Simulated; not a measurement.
# Sc2Hg2O5, a composed functional: a self-consistent calculation at fixed positions

Program: an electronic-structure code (development build), plane waves with its own PAW datasets. The cell is a crystal's, with a point defect. It was generated, and needn't be a real material.

## Input

Lengths are in Å, energies in eV and positions fractional. Keys for the starting density, mixing and convergence are left out.

```yaml
crystal:
  lattice:
    - [2.866867, 4.988726, 0.049922]
    - [-2.780266, 4.938726, -0.065798]
    - [0.074576, -3.31734, 5.199441]
  atoms:
    - { symbol: Sc, position: [0.191354, 0.170143, 0.592353] }
    - { symbol: Sc, position: [0.706005, 0.707083, 0.154792] }
    - { symbol: Hg, position: [0.001879, 0.982735, 0.001161] }
    - { symbol: Hg, position: [0.507254, 0.506778, 0.521361] }
    - { symbol: O, position: [0.117936, 0.448252, 0.340159] }
    - { symbol: O, position: [0.402231, 0.796927, 0.293265] }
    - { symbol: O, position: [0.310941, 0.884926, 0.8149] }
    - { symbol: O, position: [0.905411, 0.596261, 0.817176] }
    - { symbol: O, position: [0.65451, 0.256481, 0.767712] }
kpoints:
  mp_grid: { grid: [4, 4, 4], shift: [0.5, 0.0, 0.5] }
magnetization:
  spin_polarized: false
scf:
  occupations: { method: fermi_dirac }
  lower_state_search: "off"
hamiltonian:
  pseudopotentials: { kind: paw }
  xc: { exchange: { pbe: 0.3, rpw86: 0.7 }, correlation: pbe }
total_charge: 1
basis:
  ecutwfc: 420
```

## Result

- Free energy: -34905.9666 eV per cell, -3878.4407 eV per atom (its zero depends on the PAW datasets)
- Energy extrapolated to zero smearing: -34905.9099 eV per cell
- Valence electrons: 91
- k-points at the start of the run: 32
- Spin: not polarised

Electrons near each atom are the smooth valence density's integral over a sphere (radii in Å: Sc 1.40, Hg 1.40, O 0.95). The spheres may overlap, only waves up to 11 Å⁻¹ are summed, and the values aren't ionic charges.

| Atom | Electrons |
|---|---|
| Sc 1 | 9.21 |
| Sc 2 | 9.37 |
| Hg 3 | 18.50 |
| Hg 4 | 18.57 |
| O 5 | 5.52 |
| O 6 | 5.59 |
| O 7 | 5.56 |
| O 8 | 5.51 |
| O 9 | 5.47 |

Long-wave Fourier components of the smooth valence density, as its integral over the cell times exp(-iG·r), in electrons:

| h k l | d, Å | Re | Im |
|---|---|---|---|
| 0 0 1 | 5.191 | -1.45 | 5.41 |
| 1 0 0 | 4.758 | -0.32 | -3.63 |
| 1 1 -1 | 4.734 | 3.09 | -4.44 |
| 0 1 0 | 4.599 | -2.58 | 7.78 |
| 0 1 -1 | 4.198 | 15.7 | 8.53 |
| 1 1 0 | 4.178 | 16.5 | -14.8 |
| 1 0 -1 | 4.111 | 25.0 | 10.5 |
| 1 0 1 | 3.110 | 23.2 | 10.8 |
| 1 1 -2 | 3.069 | 28.3 | 2.24 |
| 0 1 1 | 2.988 | 32.9 | 13.2 |
| 2 1 -1 | 2.877 | 27.7 | 6.76 |
| 1 2 -1 | 2.833 | 26.9 | 3.04 |
| 1 -1 0 | 2.821 | 20.8 | -4.34 |
| 0 1 -2 | 2.668 | 5.81 | -2.95 |

This state isn't known to be the ground state.
